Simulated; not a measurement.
# Pr4CuLiO8, r2SCAN: a self-consistent calculation at fixed positions

Program: an electronic-structure code (development build), plane waves with its own PAW datasets. The cell is a known structure type with other elements put in, at an estimated volume. It was generated, and needn't be a real material.

## Input

Lengths are in Å, energies in eV and positions fractional. Keys for the starting density, mixing and convergence are left out.

```yaml
crystal:
  lattice:
    - [-5.168129, 0.0, 0.0]
    - [0.0, -5.16744, 0.0]
    - [0.0, 2.58372, 6.47229]
  atoms:
    - { symbol: Pr, position: [0.0, 0.3622, 0.7244] }
    - { symbol: Pr, position: [0.0, 0.6378, 0.2756] }
    - { symbol: Pr, position: [0.5, 0.8622, 0.7244] }
    - { symbol: Pr, position: [0.5, 0.1378, 0.2756] }
    - { symbol: Cu, position: [0.0, 0.0, 0.0] }
    - { symbol: Li, position: [0.5, 0.5, 0.0] }
    - { symbol: O, position: [0.752, 0.767, 0.0] }
    - { symbol: O, position: [0.248, 0.233, 0.0] }
    - { symbol: O, position: [0.752, 0.233, 0.0] }
    - { symbol: O, position: [0.248, 0.767, 0.0] }
    - { symbol: O, position: [0.0, 0.1808, 0.3616] }
    - { symbol: O, position: [0.0, 0.8192, 0.6384] }
    - { symbol: O, position: [0.5, 0.6808, 0.3616] }
    - { symbol: O, position: [0.5, 0.3192, 0.6384] }
kpoints:
  mp_grid: { grid: [4, 4, 3], shift: [0.5, 0.5, 0.5] }
magnetization:
  spin_polarized: false
scf:
  occupations: { method: fermi_dirac }
hamiltonian:
  pseudopotentials: { kind: paw }
  xc: r2scan
basis:
  ecutwfc: 500
```

## Result

- Free energy: -39194.8855 eV per cell, -2799.6347 eV per atom (its zero depends on the PAW datasets)
- Energy extrapolated to zero smearing: -39194.2454 eV per cell
- Valence electrons: 122
- k-points at the start of the run: 24 (the crystal's symmetry wasn't imposed)
- Spin: not polarised

Electrons near each atom are the smooth valence density's integral over a sphere (radii in Å: Pr 1.40, Cu 1.40, Li 1.40, O 0.95). The spheres may overlap, only waves up to 11 Å⁻¹ are summed, and the values aren't ionic charges.

| Atom | Electrons |
|---|---|
| Pr 1 | 10.34 |
| Pr 2 | 10.34 |
| Pr 3 | 10.39 |
| Pr 4 | 10.39 |
| Cu 5 | 20.90 |
| Li 6 | 4.27 |
| O 7 | 5.80 |
| O 8 | 5.80 |
| O 9 | 5.80 |
| O 10 | 5.80 |
| O 11 | 5.67 |
| O 12 | 5.67 |
| O 13 | 5.66 |
| O 14 | 5.66 |

Long-wave Fourier components of the smooth valence density, as its integral over the cell times exp(-iG·r), in electrons:

| h k l | d, Å | Re | Im |
|---|---|---|---|
| 0 0 1 | 6.472 | 21.7 | 0.00 |
| 1 0 0 | 5.168 | 14.8 | 0.00 |
| 0 1 0 | 4.799 | 16.7 | 0.00 |
| 0 1 -1 | 4.799 | 16.7 | 0.00 |
| 1 0 1 | 4.039 | 14.1 | 0.00 |
| 1 0 -1 | 4.039 | 14.1 | 0.00 |
| 1 1 0 | 3.517 | 8.16 | 0.00 |
| 1 1 -1 | 3.517 | 8.15 | 0.00 |
| 1 -1 0 | 3.517 | 8.15 | 0.00 |
| 1 -1 1 | 3.517 | 8.14 | 0.00 |
| 0 1 1 | 3.312 | 15.0 | 0.00 |
| 0 1 -2 | 3.312 | 15.0 | 0.00 |
| 0 0 2 | 3.236 | 9.31 | 0.00 |
| 1 1 1 | 2.788 | 16.2 | 0.00 |

This state isn't known to be the ground state.
